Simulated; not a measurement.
# S4Zr2P2Co2MoB4, PBE: a self-consistent calculation at fixed positions

Program: an electronic-structure code (development build), plane waves with its own PAW datasets. The cell is a stack of two films. It was generated, and needn't be a real material.

## Input

Lengths are in Å, energies in eV and positions fractional. Keys for the starting density, mixing and convergence are left out.

```yaml
crystal:
  lattice:
    - [3.149175, 0.014781, 0.006415]
    - [-0.818807, -2.914804, 0.00381]
    - [0.047278, -0.04357, 23.156112]
  atoms:
    - { symbol: S, position: [0.426913, 0.883683, 0.527905] }
    - { symbol: S, position: [0.4285, 0.879835, 0.172593] }
    - { symbol: S, position: [0.41941, 0.893104, 0.657658] }
    - { symbol: S, position: [0.442011, 0.893121, 0.301926] }
    - { symbol: Zr, position: [0.074305, 0.201477, 0.586238] }
    - { symbol: Zr, position: [0.756842, 0.570694, 0.237132] }
    - { symbol: P, position: [0.454014, 0.909766, 0.412253] }
    - { symbol: P, position: [0.423849, 0.902805, 0.057054] }
    - { symbol: Co, position: [0.691385, 0.247053, 0.94922] }
    - { symbol: Co, position: [0.679642, 0.231513, 0.753767] }
    - { symbol: Mo, position: [0.666648, 0.691331, 0.849868] }
    - { symbol: B, position: [0.186793, 0.726476, 0.780854] }
    - { symbol: B, position: [0.173349, 0.768823, 0.920484] }
    - { symbol: B, position: [0.160447, 0.197035, 0.819819] }
    - { symbol: B, position: [0.200455, 0.222091, 0.882124] }
kpoints:
  mp_grid: { grid: [6, 6, 1], shift: [0.0, 0.0, 0.0] }
magnetization:
  spin_polarized: false
scf:
  occupations: { method: fermi_dirac }
  lower_state_search: "off"
hamiltonian:
  pseudopotentials: { kind: paw }
  xc: pbe
basis:
  ecutwfc: 420
```

## Result

- Free energy: -29315.6225 eV per cell, -1954.3748 eV per atom (its zero depends on the PAW datasets)
- Energy extrapolated to zero smearing: -29315.4667 eV per cell
- Valence electrons: 118
- k-points at the start of the run: 20
- Spin: not polarised

Electrons near each atom are the smooth valence density's integral over a sphere (radii in Å: S 1.32, Zr 1.40, P 1.39, Co 1.39, Mo 1.40, B 1.15). The spheres may overlap, only waves up to 11 Å⁻¹ are summed, and the values aren't ionic charges.

| Atom | Electrons |
|---|---|
| S 1 | 5.84 |
| S 2 | 5.69 |
| S 3 | 5.56 |
| S 4 | 5.71 |
| Zr 5 | 10.87 |
| Zr 6 | 10.92 |
| P 7 | 3.88 |
| P 8 | 3.84 |
| Co 9 | 17.00 |
| Co 10 | 17.14 |
| Mo 11 | 13.96 |
| B 12 | 3.42 |
| B 13 | 3.41 |
| B 14 | 4.28 |
| B 15 | 4.32 |

Long-wave Fourier components of the smooth valence density, as its integral over the cell times exp(-iG·r), in electrons:

| h k l | d, Å | Re | Im |
|---|---|---|---|
| 0 0 1 | 23.156 | 14.2 | 27.5 |
| 0 0 2 | 11.578 | -15.0 | 12.7 |
| 0 0 3 | 7.719 | -9.17 | 22.8 |
| 0 0 4 | 5.789 | 10.3 | -0.37 |
| 0 0 5 | 4.631 | 9.77 | 12.8 |
| 0 0 6 | 3.859 | -20.4 | 5.99 |
| 0 0 7 | 3.308 | -3.48 | 0.83 |
| 1 0 0 | 3.028 | -18.5 | 22.2 |
| 1 0 1 | 3.004 | -17.0 | 14.5 |
| 1 0 -1 | 3.000 | 3.56 | 18.8 |
| 1 0 2 | 2.933 | -8.55 | -16.4 |
| 1 0 -2 | 2.926 | 18.2 | -3.28 |
| 0 1 0 | 2.911 | 6.36 | -12.5 |
| 0 0 8 | 2.894 | -0.05 | 8.02 |

This state isn't known to be the ground state.
